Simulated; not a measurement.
# F2H4Na2N2O6, a composed functional: a self-consistent calculation at fixed positions

Program: an electronic-structure code (development build), plane waves with its own PAW datasets. The cell is a stack of two films. It was generated, and needn't be a real material.

## Input

Lengths are in Å, energies in eV and positions fractional. Keys for the starting density, mixing and convergence are left out.

```yaml
crystal:
  lattice:
    - [4.750052, -0.018107, 0.034729]
    - [2.390707, -4.086508, -0.162199]
    - [0.074845, 0.446837, 9.566275]
  atoms:
    - { symbol: F, position: [0.317678, 0.524143, 0.054221] }
    - { symbol: F, position: [0.65096, 0.846451, 0.117201] }
    - { symbol: H, position: [0.155583, 0.354668, 0.222151] }
    - { symbol: H, position: [0.164122, 0.84047, 0.216278] }
    - { symbol: H, position: [0.977592, 0.17567, 0.082077] }
    - { symbol: H, position: [0.647122, 0.356701, 0.217542] }
    - { symbol: Na, position: [0.656234, 0.643154, 0.369176] }
    - { symbol: Na, position: [0.975416, 0.991582, 0.727169] }
    - { symbol: "N", position: [0.646102, 0.652441, 0.909174] }
    - { symbol: "N", position: [0.317494, 0.317717, 0.549289] }
    - { symbol: O, position: [0.878513, 0.659976, 0.906368] }
    - { symbol: O, position: [0.640901, 0.412135, 0.903786] }
    - { symbol: O, position: [0.400064, 0.899842, 0.903757] }
    - { symbol: O, position: [0.06007, 0.329301, 0.552951] }
    - { symbol: O, position: [0.31146, 0.571641, 0.552346] }
    - { symbol: O, position: [0.563225, 0.070963, 0.548094] }
kpoints:
  mp_grid: { grid: [5, 5, 2], shift: [0.5, 0.0, 0.5] }
magnetization:
  spin_polarized: false
scf:
  occupations: { method: fermi_dirac, width: 0.0188 }
  lower_state_search: "off"
hamiltonian:
  pseudopotentials: { kind: paw }
  xc: { exchange: { rpbe: 0.34, b88: 0.66 }, correlation: lyp }
basis:
  ecutwfc: 420
```

## Result

- Free energy: -8829.1744 eV per cell, -551.8234 eV per atom (its zero depends on the PAW datasets)
- Energy extrapolated to zero smearing: -8829.1739 eV per cell
- Valence electrons: 82
- k-points at the start of the run: 25
- Spin: not polarised

Electrons near each atom are the smooth valence density's integral over a sphere (radii in Å: F 0.96, H 0.66, Na 1.40, N 1.02, O 0.95). The spheres may overlap, only waves up to 11 Å⁻¹ are summed, and the values aren't ionic charges.

| Atom | Electrons |
|---|---|
| F 1 | 6.47 |
| F 2 | 6.58 |
| H 3 | 0.41 |
| H 4 | 0.39 |
| H 5 | 0.35 |
| H 6 | 0.44 |
| Na 7 | 8.27 |
| Na 8 | 8.26 |
| N 9 | 8.11 |
| N 10 | 7.64 |
| O 11 | 6.29 |
| O 12 | 6.20 |
| O 13 | 6.19 |
| O 14 | 6.15 |
| O 15 | 6.18 |
| O 16 | 6.25 |

Long-wave Fourier components of the smooth valence density, as its integral over the cell times exp(-iG·r), in electrons:

| h k l | d, Å | Re | Im |
|---|---|---|---|
| 0 0 1 | 9.537 | 3.25 | 11.4 |
| 0 0 2 | 4.768 | 19.5 | -0.14 |
| 1 1 0 | 4.117 | -5.55 | -3.03 |
| 1 0 0 | 4.085 | -11.1 | 5.67 |
| 0 1 0 | 4.064 | -8.70 | 10.9 |
| 0 1 -1 | 3.868 | -6.17 | 6.81 |
| 1 0 1 | 3.838 | -1.26 | 15.9 |
| 1 1 -1 | 3.825 | 4.93 | -12.0 |
| 1 1 1 | 3.736 | 0.20 | 3.36 |
| 1 0 -1 | 3.678 | -7.11 | -1.40 |
| 0 1 1 | 3.623 | 3.64 | 19.3 |
| 0 1 -2 | 3.242 | -3.30 | 5.41 |
| 1 0 2 | 3.197 | -26.7 | -12.2 |
| 0 0 3 | 3.179 | -7.00 | 11.6 |

This state isn't known to be the ground state.
